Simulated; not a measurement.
# K2F2, r2SCAN: a self-consistent calculation at fixed positions

Program: an electronic-structure code (development build), plane waves with its own PAW datasets. The cell is strained, with displaced atoms. It was generated, and needn't be a real material.

## Input

Lengths are in Å, energies in eV and positions fractional. Keys for the starting density, mixing and convergence are left out.

```yaml
crystal:
  lattice:
    - [-2.713055, -0.03445, 2.727144]
    - [2.558906, -0.036407, 2.572994]
    - [-0.001956, 5.429873, -0.070857]
  atoms:
    - { symbol: K, position: [0.005048, 0.995908, 0.024721] }
    - { symbol: K, position: [0.486299, 0.507747, 0.482037] }
    - { symbol: F, position: [0.978161, 0.004558, 0.507077] }
    - { symbol: F, position: [0.499842, 0.477012, 0.975853] }
kpoints:
  mp_grid: { grid: [5, 5, 4], shift: [0.5, 0.0, 0.0] }
magnetization:
  spin_polarized: false
scf:
  occupations: { method: gaussian, width: 0.0221 }
  lower_state_search: "off"
hamiltonian:
  pseudopotentials: { kind: paw }
  xc: r2scan
basis:
  ecutwfc: 500
```

## Result

- Free energy: -4710.2819 eV per cell, -1177.5705 eV per atom (its zero depends on the PAW datasets)
- Energy extrapolated to zero smearing: -4710.2819 eV per cell
- Valence electrons: 32
- k-points at the start of the run: 51
- Spin: not polarised

Electrons near each atom are the smooth valence density's integral over a sphere (radii in Å: K 1.40, F 0.96). The spheres may overlap, only waves up to 11 Å⁻¹ are summed, and the values aren't ionic charges.

| Atom | Electrons |
|---|---|
| K 1 | 7.87 |
| K 2 | 7.87 |
| F 3 | 6.72 |
| F 4 | 6.72 |

Long-wave Fourier components of the smooth valence density, as its integral over the cell times exp(-iG·r), in electrons:

| h k l | d, Å | Re | Im |
|---|---|---|---|
| 0 0 1 | 5.428 | -0.11 | -0.58 |
| 1 0 0 | 3.846 | -0.04 | 0.13 |
| 0 1 0 | 3.628 | 0.07 | -0.62 |
| 1 0 -1 | 3.165 | -0.81 | 0.34 |
| 1 0 1 | 3.112 | -1.07 | -1.34 |
| 0 1 -1 | 3.044 | -1.17 | 0.05 |
| 0 1 1 | 2.990 | -0.86 | -1.55 |
| 0 0 2 | 2.714 | 19.2 | 0.74 |
| 1 1 0 | 2.646 | 19.2 | 1.46 |
| 1 -1 0 | 2.633 | 19.1 | 0.46 |
| 1 1 -1 | 2.404 | 0.02 | 0.16 |
| 1 -1 1 | 2.370 | 0.07 | -2.35 |
| 1 -1 -1 | 2.367 | -0.12 | -2.04 |
| 1 1 1 | 2.354 | -0.20 | -0.16 |

This state isn't known to be the ground state.
